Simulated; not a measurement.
# Sc3NIn, LDA: a self-consistent calculation at fixed positions

Program: an electronic-structure code (development build), plane waves with its own PAW datasets. The cell is a crystal's, with a point defect. It was generated, and needn't be a real material.

## Input

Lengths are in Å, energies in eV and positions fractional. Keys for the starting density, mixing and convergence are left out.

```yaml
crystal:
  lattice:
    - [4.425607, 0.02138, -0.016929]
    - [0.02138, 4.475452, -0.054523]
    - [-0.016929, -0.054523, 4.436841]
  atoms:
    - { symbol: Sc, position: [0.039655, 0.010622, 0.993879] }
    - { symbol: "N", position: [0.515888, 0.476987, 0.529589] }
    - { symbol: Sc, position: [0.446092, 0.54262, 0.080744] }
    - { symbol: In, position: [0.032675, 0.555706, 0.5259] }
    - { symbol: Sc, position: [0.501651, 0.012914, 0.546389] }
kpoints:
  mp_grid: { grid: [4, 4, 4], shift: [0.5, 0.5, 0.5] }
magnetization:
  spin_polarized: false
scf:
  occupations: { method: fermi_dirac }
  lower_state_search: "off"
hamiltonian:
  pseudopotentials: { kind: paw }
  xc: lda
basis:
  ecutwfc: 420
```

## Result

- Free energy: -12099.6824 eV per cell, -2419.9365 eV per atom (its zero depends on the PAW datasets)
- Energy extrapolated to zero smearing: -12099.5908 eV per cell
- Valence electrons: 51
- k-points at the start of the run: 32
- Spin: not polarised

Electrons near each atom are the smooth valence density's integral over a sphere (radii in Å: Sc 1.40, N 1.02, In 1.40). The spheres may overlap, only waves up to 11 Å⁻¹ are summed, and the values aren't ionic charges.

| Atom | Electrons |
|---|---|
| Sc 1 | 9.67 |
| N 2 | 4.89 |
| Sc 3 | 9.94 |
| In 4 | 11.83 |
| Sc 5 | 9.85 |

Long-wave Fourier components of the smooth valence density, as its integral over the cell times exp(-iG·r), in electrons:

| h k l | d, Å | Re | Im |
|---|---|---|---|
| 0 1 0 | 4.474 | -4.98 | 3.83 |
| 0 0 1 | 4.436 | -6.34 | 1.03 |
| 1 0 0 | 4.425 | -2.60 | -6.37 |
| 0 1 -1 | 3.189 | 4.84 | -3.98 |
| 1 1 0 | 3.161 | 3.13 | 3.41 |
| 1 0 -1 | 3.145 | 3.92 | -4.39 |
| 1 -1 0 | 3.132 | 0.85 | -0.01 |
| 1 0 1 | 3.121 | 2.24 | -0.38 |
| 0 1 1 | 3.112 | 6.08 | 2.85 |
| 1 1 -1 | 2.602 | 18.4 | -0.99 |
| 1 -1 1 | 2.573 | 20.0 | -0.29 |
| 1 1 1 | 2.547 | 17.0 | -9.65 |
| 1 -1 -1 | 2.544 | 15.8 | 7.77 |
| 0 2 0 | 2.237 | 20.0 | -6.60 |

This state isn't known to be the ground state.
